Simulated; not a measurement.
# H2YCuO8, a composed functional: a self-consistent calculation at fixed positions

Program: an electronic-structure code (development build), plane waves with its own PAW datasets. The cell is disordered. It was generated, and needn't be a real material.

## Input

Lengths are in Å, energies in eV and positions fractional. Keys for the starting density, mixing and convergence are left out.

```yaml
crystal:
  lattice:
    - [5.365728, 0.36444, 0.337034]
    - [-0.286191, 4.706963, -0.526735]
    - [-0.435397, 0.945286, 5.371635]
  atoms:
    - { symbol: H, position: [0.180899, 0.400522, 0.217047] }
    - { symbol: H, position: [0.991075, 0.102069, 0.019065] }
    - { symbol: "Y", position: [0.019139, 0.573792, 0.74508] }
    - { symbol: Cu, position: [0.385823, 0.891828, 0.318707] }
    - { symbol: O, position: [0.520192, 0.771773, 0.828128] }
    - { symbol: O, position: [0.817344, 0.365359, 0.207959] }
    - { symbol: O, position: [0.484702, 0.480137, 0.095853] }
    - { symbol: O, position: [0.62866, 0.167928, 0.932316] }
    - { symbol: O, position: [0.786629, 0.855435, 0.127787] }
    - { symbol: O, position: [0.004308, 0.111077, 0.435101] }
    - { symbol: O, position: [0.695185, 0.043934, 0.60769] }
    - { symbol: O, position: [0.27836, 0.062263, 0.900219] }
kpoints:
  mp_grid: { grid: [4, 4, 4], shift: [0.5, 0.5, 0.0] }
magnetization:
  spin_polarized: false
scf:
  occupations: { method: fermi_dirac }
  lower_state_search: "off"
hamiltonian:
  pseudopotentials: { kind: paw }
  xc: { exchange: r2scan, correlation: pbesol }
basis:
  ecutwfc: 500
```

## Result

- Free energy: -15060.5170 eV per cell, -1255.0431 eV per atom (its zero depends on the PAW datasets)
- Energy extrapolated to zero smearing: -15060.3674 eV per cell
- Valence electrons: 80
- k-points at the start of the run: 32
- Spin: not polarised

Electrons near each atom are the smooth valence density's integral over a sphere (radii in Å: H 0.66, Y 1.40, Cu 1.40, O 0.95). The spheres may overlap, only waves up to 11 Å⁻¹ are summed, and the values aren't ionic charges.

| Atom | Electrons |
|---|---|
| H 1 | 0.41 |
| H 2 | 0.44 |
| Y 3 | 8.34 |
| Cu 4 | 17.85 |
| O 5 | 5.30 |
| O 6 | 5.28 |
| O 7 | 5.30 |
| O 8 | 5.23 |
| O 9 | 5.31 |
| O 10 | 5.34 |
| O 11 | 5.31 |
| O 12 | 5.38 |

Long-wave Fourier components of the smooth valence density, as its integral over the cell times exp(-iG·r), in electrons:

| h k l | d, Å | Re | Im |
|---|---|---|---|
| 0 0 1 | 5.459 | 5.91 | -9.28 |
| 1 0 0 | 5.388 | -12.3 | 0.97 |
| 0 1 0 | 4.734 | 18.4 | 6.30 |
| 1 0 -1 | 3.847 | -2.61 | -3.24 |
| 1 0 1 | 3.823 | -10.2 | 12.0 |
| 0 1 1 | 3.702 | -5.35 | -9.32 |
| 1 1 0 | 3.558 | -3.29 | -14.3 |
| 1 -1 0 | 3.556 | -18.3 | 4.58 |
| 0 1 -1 | 3.463 | -11.1 | 4.18 |
| 1 -1 -1 | 3.057 | 8.03 | -8.96 |
| 1 1 1 | 3.046 | -16.7 | -1.24 |
| 1 1 -1 | 2.919 | 15.1 | 12.5 |
| 1 -1 1 | 2.908 | 7.31 | -2.92 |
| 0 0 2 | 2.729 | -10.5 | 9.38 |

This state isn't known to be the ground state.
